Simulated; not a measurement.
# Cl6Cs2, r2SCAN: a self-consistent calculation at fixed positions

Program: an electronic-structure code (development build), plane waves with its own PAW datasets. The cell is a known structure type with other elements put in, at an estimated volume. It was generated, and needn't be a real material.

## Input

Lengths are in Å, energies in eV and positions fractional. Keys for the starting density, mixing and convergence are left out.

```yaml
crystal:
  lattice:
    - [3.472267, 6.014136, 0.0]
    - [-3.472267, 6.014136, 0.0]
    - [0.0, -4.009424, 6.447049]
  atoms:
    - { symbol: Cl, position: [0.082, 0.4153, 0.246] }
    - { symbol: Cl, position: [0.7487, 0.082, 0.246] }
    - { symbol: Cl, position: [0.4153, 0.7487, 0.246] }
    - { symbol: Cl, position: [0.918, 0.5847, 0.754] }
    - { symbol: Cl, position: [0.2513, 0.918, 0.754] }
    - { symbol: Cl, position: [0.5847, 0.2513, 0.754] }
    - { symbol: Cs, position: [0.3333, 0.3333, 0.9999] }
    - { symbol: Cs, position: [0.6667, 0.6667, 0.0001] }
kpoints:
  mp_grid: { grid: [3, 3, 3], shift: [0.0, 0.0, 0.5] }
magnetization:
  spin_polarized: false
scf:
  occupations: { method: gaussian, width: 0.069 }
  lower_state_search: "off"
hamiltonian:
  pseudopotentials: { kind: paw }
  xc: r2scan
basis:
  ecutwfc: 500
```

## Result

- Free energy: -17873.2960 eV per cell, -2234.1620 eV per atom (its zero depends on the PAW datasets)
- Energy extrapolated to zero smearing: -17873.2682 eV per cell
- Valence electrons: 60
- k-points at the start of the run: 6
- Spin: not polarised

Electrons near each atom are the smooth valence density's integral over a sphere (radii in Å: Cl 1.28, Cs 1.40). The spheres may overlap, only waves up to 11 Å⁻¹ are summed, and the values aren't ionic charges.

| Atom | Electrons |
|---|---|
| Cl 1 | 6.08 |
| Cl 2 | 6.08 |
| Cl 3 | 6.08 |
| Cl 4 | 6.08 |
| Cl 5 | 6.08 |
| Cl 6 | 6.08 |
| Cs 7 | 6.74 |
| Cs 8 | 6.74 |

Long-wave Fourier components of the smooth valence density, as its integral over the cell times exp(-iG·r), in electrons:

| h k l | d, Å | Re | Im |
|---|---|---|---|
| 0 0 1 | 6.447 | 14.4 | 0.00 |
| 0 1 0 | 5.743 | -6.27 | 0.00 |
| 1 0 0 | 5.743 | -6.27 | 0.00 |
| 1 1 -1 | 5.743 | -6.27 | 0.00 |
| 0 1 -1 | 5.107 | -5.77 | 0.00 |
| 1 0 -1 | 5.107 | -5.77 | 0.00 |
| 1 1 0 | 5.107 | -5.77 | 0.00 |
| 1 1 -2 | 3.768 | -4.21 | 0.00 |
| 0 1 1 | 3.768 | -4.21 | 0.00 |
| 1 0 1 | 3.768 | -4.21 | 0.00 |
| 1 2 -1 | 3.472 | -4.82 | 0.00 |
| 1 -1 0 | 3.472 | -4.82 | 0.00 |
| 2 1 -1 | 3.472 | -4.82 | 0.00 |
| 1 1 1 | 3.253 | -3.38 | 0.00 |

This state isn't known to be the ground state.
